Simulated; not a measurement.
# Sn3Ti3Pt3, PBE: a self-consistent calculation at fixed positions

Program: an electronic-structure code (development build), plane waves with its own PAW datasets. The cell is a slab in vacuum. It was generated, and needn't be a real material.

## Input

Lengths are in Å, energies in eV and positions fractional. Keys for the starting density, mixing and convergence are left out.

```yaml
crystal:
  lattice:
    - [4.380162, 0.0, 0.0]
    - [-2.219808, -3.80725, 0.0]
    - [0.0, 0.0, 20.743737]
  atoms:
    - { symbol: Sn, position: [0.415712, 0.573392, 0.032209] }
    - { symbol: Sn, position: [0.162464, 0.901136, 0.198148] }
    - { symbol: Sn, position: [0.800095, 0.192202, 0.353414] }
    - { symbol: Ti, position: [0.775514, 0.141958, 0.101742] }
    - { symbol: Ti, position: [0.410815, 0.526571, 0.283244] }
    - { symbol: Ti, position: [0.118668, 0.841686, 0.452562] }
    - { symbol: Pt, position: [0.502345, 0.546648, 0.145129] }
    - { symbol: Pt, position: [0.178181, 0.929334, 0.319545] }
    - { symbol: Pt, position: [0.742797, 0.181145, 0.494138] }
kpoints:
  mp_grid: { grid: [5, 5, 1], shift: [0.5, 0.5, 0.0] }
magnetization:
  spin_polarized: false
scf:
  occupations: { method: fermi_dirac }
  lower_state_search: "off"
hamiltonian:
  pseudopotentials: { kind: paw }
  xc: pbe
basis:
  ecutwfc: 420
```

## Result

- Free energy: -63140.9317 eV per cell, -7015.6591 eV per atom (its zero depends on the PAW datasets)
- Energy extrapolated to zero smearing: -63140.7872 eV per cell
- Valence electrons: 132
- k-points at the start of the run: 13
- Spin: not polarised

Electrons near each atom are the smooth valence density's integral over a sphere (radii in Å: Sn 1.40, Ti 1.40, Pt 1.40). The spheres may overlap, only waves up to 11 Å⁻¹ are summed, and the values aren't ionic charges.

| Atom | Electrons |
|---|---|
| Sn 1 | 12.43 |
| Sn 2 | 12.48 |
| Sn 3 | 12.56 |
| Ti 4 | 10.91 |
| Ti 5 | 11.05 |
| Ti 6 | 10.67 |
| Pt 7 | 17.33 |
| Pt 8 | 17.48 |
| Pt 9 | 16.84 |

Long-wave Fourier components of the smooth valence density, as the integral over the cell of the density times exp(-iG·r), in electrons:

| h k l | d, Å | Re | Im |
|---|---|---|---|
| 0 0 1 | 20.744 | -9.09 | -79.8 |
| 0 0 2 | 10.372 | 2.18 | -2.62 |
| 0 0 3 | 6.915 | -8.02 | -18.4 |
| 0 0 4 | 5.186 | 2.15 | -12.0 |
| 0 0 5 | 4.149 | -27.4 | 8.05 |
| 1 -1 0 | 3.810 | -3.06 | 3.74 |
| 0 1 0 | 3.807 | 9.02 | 0.33 |
| 1 0 0 | 3.784 | -7.91 | -4.43 |
| 1 -1 1 | 3.747 | 19.9 | 9.54 |
| 1 -1 -1 | 3.747 | 28.9 | 22.1 |
| 0 1 1 | 3.745 | -18.1 | 5.04 |
| 0 1 -1 | 3.745 | -30.1 | 16.6 |
| 1 0 1 | 3.723 | -33.6 | -3.53 |
| 1 0 -1 | 3.723 | -8.69 | -11.7 |

This state isn't known to be the ground state.
